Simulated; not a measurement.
# I, PBE: a self-consistent calculation at fixed positions

Program: an electronic-structure code (development build), plane waves with its own PAW datasets. The system is an isolated atom, molecule or cluster in a periodic box.

## Input

Lengths are in Å, energies in eV and positions fractional. Keys for the starting density, mixing and convergence are left out.

```yaml
crystal:
  lattice:
    - [7.727111, 0.0, 0.0]
    - [0.0, 9.134693, 0.0]
    - [0.0, 0.0, 8.497695]
  atoms:
    - { symbol: I, position: [0.453115, 0.827956, 0.331556] }
kpoints:
  mp_grid: { grid: [1, 1, 1], shift: [0.0, 0.0, 0.0] }
magnetization:
  spin_polarized: false
scf:
  occupations: { method: fermi_dirac }
  lower_state_search: "off"
hamiltonian:
  pseudopotentials: { kind: paw }
  xc: pbe
basis:
  ecutwfc: 420
```

## Result

- Free energy: -7511.6616 eV per cell, -7511.6616 eV per atom (its zero depends on the PAW datasets)
- Energy extrapolated to zero smearing: -7511.5265 eV per cell
- Valence electrons: 17
- k-points at the start of the run: 1
- Spin: not polarised

Electrons near each atom are the smooth valence density's integral over a sphere (radii in Å: I 1.40). The spheres may overlap, only waves up to 11 Å⁻¹ are summed, and the values aren't ionic charges.

| Atom | Electrons |
|---|---|
| I 1 | 14.88 |

Long-wave Fourier components of the smooth valence density, as its integral over the cell times exp(-iG·r), in electrons:

| h k l | d, Å | Re | Im |
|---|---|---|---|
| 0 1 0 | 9.135 | 7.47 | 14.0 |
| 0 0 1 | 8.498 | -7.70 | -13.7 |
| 1 0 0 | 7.727 | -14.8 | -4.49 |
| 0 1 1 | 6.222 | 7.93 | -12.4 |
| 0 1 -1 | 6.222 | -14.7 | -0.33 |
| 1 1 0 | 5.899 | -2.82 | -14.2 |
| 1 -1 0 | 5.899 | -10.3 | 10.3 |
| 1 0 1 | 5.717 | 3.11 | 14.0 |
| 1 0 -1 | 5.717 | 10.4 | -9.95 |
| 1 1 1 | 4.846 | -10.3 | 8.80 |
| 1 1 -1 | 4.846 | 12.9 | 4.22 |
| 1 -1 1 | 4.846 | 13.0 | 3.64 |
| 1 -1 -1 | 4.846 | -3.66 | -13.0 |
| 0 2 0 | 4.567 | -7.35 | 10.9 |

This state isn't known to be the ground state.
